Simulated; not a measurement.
# Dy2Ge6, PBE: a self-consistent calculation at fixed positions

Program: an electronic-structure code (development build), plane waves with its own PAW datasets. The cell is strained, with displaced atoms. It was generated, and needn't be a real material.

## Input

Lengths are in Å, energies in eV and positions fractional. Keys for the starting density, mixing and convergence are left out.

```yaml
crystal:
  lattice:
    - [3.985398, 0.165106, -0.116225]
    - [1.569518, -10.318821, -0.122811]
    - [0.112688, -0.024474, -3.772109]
  atoms:
    - { symbol: Dy, position: [0.386802, 0.181372, 0.819907] }
    - { symbol: Dy, position: [0.609928, 0.833672, 0.256647] }
    - { symbol: Ge, position: [0.032378, 0.905574, 0.720291] }
    - { symbol: Ge, position: [0.991515, 0.078613, 0.242625] }
    - { symbol: Ge, position: [0.793231, 0.386039, 0.802659] }
    - { symbol: Ge, position: [0.182891, 0.618247, 0.21177] }
    - { symbol: Ge, position: [0.690453, 0.599268, 0.759394] }
    - { symbol: Ge, position: [0.300251, 0.39444, 0.251665] }
kpoints:
  mp_grid: { grid: [5, 2, 5], shift: [0.5, 0.0, 0.5] }
magnetization:
  spin_polarized: false
scf:
  occupations: { method: fermi_dirac }
  lower_state_search: "off"
hamiltonian:
  pseudopotentials: { kind: paw }
  xc: pbe
basis:
  ecutwfc: 420
```

## Result

- Free energy: -46974.8720 eV per cell, -5871.8590 eV per atom (its zero depends on the PAW datasets)
- Energy extrapolated to zero smearing: -46974.1399 eV per cell
- Valence electrons: 124
- k-points at the start of the run: 26
- Spin: not polarised

Electrons near each atom are the smooth valence density's integral over a sphere (radii in Å: Dy 1.40, Ge 1.40). The spheres may overlap, only waves up to 11 Å⁻¹ are summed, and the values aren't ionic charges.

| Atom | Electrons |
|---|---|
| Dy 1 | 18.12 |
| Dy 2 | 18.07 |
| Ge 3 | 13.11 |
| Ge 4 | 13.12 |
| Ge 5 | 13.19 |
| Ge 6 | 13.04 |
| Ge 7 | 13.12 |
| Ge 8 | 13.10 |

Long-wave Fourier components of the smooth valence density, as its integral over the cell times exp(-iG·r), in electrons:

| h k l | d, Å | Re | Im |
|---|---|---|---|
| 0 1 0 | 10.374 | -1.03 | 0.16 |
| 0 2 0 | 5.187 | 1.45 | 3.16 |
| 1 0 0 | 3.960 | -0.90 | -1.55 |
| 1 1 0 | 3.841 | -5.51 | 0.68 |
| 0 0 1 | 3.767 | 10.7 | -1.84 |
| 1 -1 0 | 3.573 | 21.9 | -3.19 |
| 0 1 1 | 3.559 | 9.96 | -10.1 |
| 0 1 -1 | 3.522 | -17.5 | -4.79 |
| 0 3 0 | 3.458 | -9.08 | 3.69 |
| 1 2 0 | 3.326 | 7.50 | 0.73 |
| 0 2 1 | 3.072 | -0.10 | -8.31 |
| 0 2 -1 | 3.025 | -5.70 | -4.73 |
| 1 -2 0 | 2.995 | 30.4 | 3.54 |
| 1 0 1 | 2.810 | -20.3 | -2.99 |

This state isn't known to be the ground state.
